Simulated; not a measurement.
# Pd8Eu2B2, r2SCAN +U: a self-consistent calculation at fixed positions

Program: an electronic-structure code (development build), plane waves with its own PAW datasets. The cell is a known structure type with other elements put in, at an estimated volume. It was generated, and needn't be a real material.

## Input

Lengths are in Å, energies in eV and positions fractional. Keys for the starting density, mixing and convergence are left out.

```yaml
crystal:
  lattice:
    - [2.789458, 4.831477, 0.0]
    - [-2.789458, 4.831477, 0.0]
    - [0.0, 0.0, 7.38985]
  atoms:
    - { symbol: Pd, position: [0.5, 0.5, 0.30512] }
    - { symbol: Pd, position: [0.5, 0.0, 0.30512] }
    - { symbol: Pd, position: [0.0, 0.5, 0.30512] }
    - { symbol: Pd, position: [0.0, 0.5, 0.69488] }
    - { symbol: Pd, position: [0.5, 0.0, 0.69488] }
    - { symbol: Pd, position: [0.5, 0.5, 0.69488] }
    - { symbol: Eu, position: [0.0, 0.0, 0.5] }
    - { symbol: Pd, position: [0.3333, 0.3334, 0.0] }
    - { symbol: Pd, position: [0.6666, 0.6667, 0.0] }
    - { symbol: Eu, position: [0.0, 0.0, 0.0] }
    - { symbol: B, position: [0.3333, 0.3334, 0.5] }
    - { symbol: B, position: [0.6666, 0.6667, 0.5] }
kpoints:
  mp_grid: { grid: [4, 4, 3], shift: [0.0, 0.0, 0.5] }
magnetization:
  spin_polarized: false
scf:
  occupations: { method: fermi_dirac, width: 0.0411 }
hamiltonian:
  pseudopotentials: { kind: paw }
  xc: r2scan
  hubbard: { projectors: atomic, sites: [{ species: Eu, l: f, u_eff: 4.67 }] }
basis:
  ecutwfc: 500
```

## Result

- Free energy: -73750.3443 eV per cell, -6145.8620 eV per atom (its zero depends on the PAW datasets)
- Energy extrapolated to zero smearing: -73750.3243 eV per cell
- Valence electrons: 184
- k-points at the start of the run: 26 (the crystal's symmetry wasn't imposed)
- Spin: not polarised

Electrons near each atom are the smooth valence density's integral over a sphere (radii in Å: Pd 1.40, Eu 1.40, B 1.15). The spheres may overlap, only waves up to 11 Å⁻¹ are summed, and the values aren't ionic charges.

| Atom | Electrons |
|---|---|
| Pd 1 | 17.55 |
| Pd 2 | 17.55 |
| Pd 3 | 17.55 |
| Pd 4 | 17.55 |
| Pd 5 | 17.55 |
| Pd 6 | 17.55 |
| Eu 7 | 14.55 |
| Pd 8 | 17.30 |
| Pd 9 | 17.30 |
| Eu 10 | 14.44 |
| B 11 | 3.06 |
| B 12 | 3.06 |

Eigenvalues of the Hubbard occupation matrices (for one spin):

- Eu 7 4f: 0.01 0.01 0.01 0.06 1.00 1.00 1.00
- Eu 10 4f: 0.01 0.01 0.01 0.04 1.00 1.00 1.00

Long-wave Fourier components of the smooth valence density, as its integral over the cell times exp(-iG·r), in electrons:

| h k l | d, Å | Re | Im |
|---|---|---|---|
| 0 0 1 | 7.390 | -5.77 | 0.00 |
| 0 1 0 | 4.832 | -21.5 | 0.01 |
| 1 0 0 | 4.832 | -21.5 | -0.01 |
| 1 1 0 | 4.832 | -21.5 | 0.00 |
| 0 1 1 | 4.044 | -2.67 | 0.00 |
| 0 1 -1 | 4.044 | -2.66 | 0.00 |
| 1 0 1 | 4.044 | -2.66 | 0.00 |
| 1 0 -1 | 4.044 | -2.67 | 0.00 |
| 1 1 1 | 4.044 | -2.66 | 0.00 |
| 1 1 -1 | 4.044 | -2.66 | 0.00 |
| 0 0 2 | 3.695 | -8.96 | 0.00 |
| 0 1 2 | 2.935 | 23.3 | 0.00 |
| 0 1 -2 | 2.935 | 23.3 | 0.00 |
| 1 0 2 | 2.935 | 23.3 | 0.00 |

This state isn't known to be the ground state.
